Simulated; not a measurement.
# Tl2Se2, revPBE: a self-consistent calculation at fixed positions

Program: an electronic-structure code (development build), plane waves with its own PAW datasets. The cell is disordered. It was generated, and needn't be a real material.

## Input

Lengths are in Å, energies in eV and positions fractional. Keys for the starting density, mixing and convergence are left out.

```yaml
crystal:
  lattice:
    - [4.56495, -0.09513, -0.492176]
    - [-0.029083, 5.970682, -0.202854]
    - [-0.031229, -1.089157, 4.855801]
  atoms:
    - { symbol: Tl, position: [0.438322, 0.814172, 0.682711] }
    - { symbol: Se, position: [0.966756, 0.188525, 0.716006] }
    - { symbol: Se, position: [0.006161, 0.924206, 0.142816] }
    - { symbol: Tl, position: [0.838421, 0.464116, 0.284467] }
kpoints:
  mp_grid: { grid: [4, 3, 4], shift: [0.0, 0.0, 0.0] }
magnetization:
  spin_polarized: false
scf:
  occupations: { method: methfessel_paxton, width: 0.0309 }
  lower_state_search: "off"
hamiltonian:
  pseudopotentials: { kind: paw }
  xc: revpbe
basis:
  ecutwfc: 420
```

## Result

- Free energy: -33856.6762 eV per cell, -8464.1691 eV per atom (its zero depends on the PAW datasets)
- Energy extrapolated to zero smearing: -33856.6763 eV per cell
- Valence electrons: 58
- k-points at the start of the run: 26
- Spin: not polarised

Electrons near each atom are the smooth valence density's integral over a sphere (radii in Å: Tl 1.40, Se 1.40). The spheres may overlap, only waves up to 11 Å⁻¹ are summed, and the values aren't ionic charges.

| Atom | Electrons |
|---|---|
| Tl 1 | 11.18 |
| Se 2 | 14.78 |
| Se 3 | 14.78 |
| Tl 4 | 11.19 |

Long-wave Fourier components of the smooth valence density, as its integral over the cell times exp(-iG·r), in electrons:

| h k l | d, Å | Re | Im |
|---|---|---|---|
| 0 1 0 | 5.774 | 11.9 | 0.77 |
| 0 0 1 | 4.784 | -0.55 | 2.06 |
| 1 0 0 | 4.561 | 22.5 | 6.79 |
| 0 1 -1 | 4.257 | -0.14 | -4.45 |
| 1 -1 0 | 3.670 | 0.99 | 5.90 |
| 1 0 -1 | 3.510 | 0.51 | 7.75 |
| 1 1 0 | 3.494 | 14.6 | -20.3 |
| 0 1 1 | 3.293 | 12.4 | 9.12 |
| 1 1 -1 | 3.219 | -7.19 | 9.10 |
| 1 0 1 | 3.126 | 12.5 | -8.83 |
| 1 -1 1 | 3.015 | -15.4 | -11.8 |
| 0 2 0 | 2.887 | -0.15 | 8.84 |
| 1 -1 -1 | 2.819 | 30.7 | -1.24 |
| 0 2 -1 | 2.810 | -6.26 | 26.1 |

This state isn't known to be the ground state.
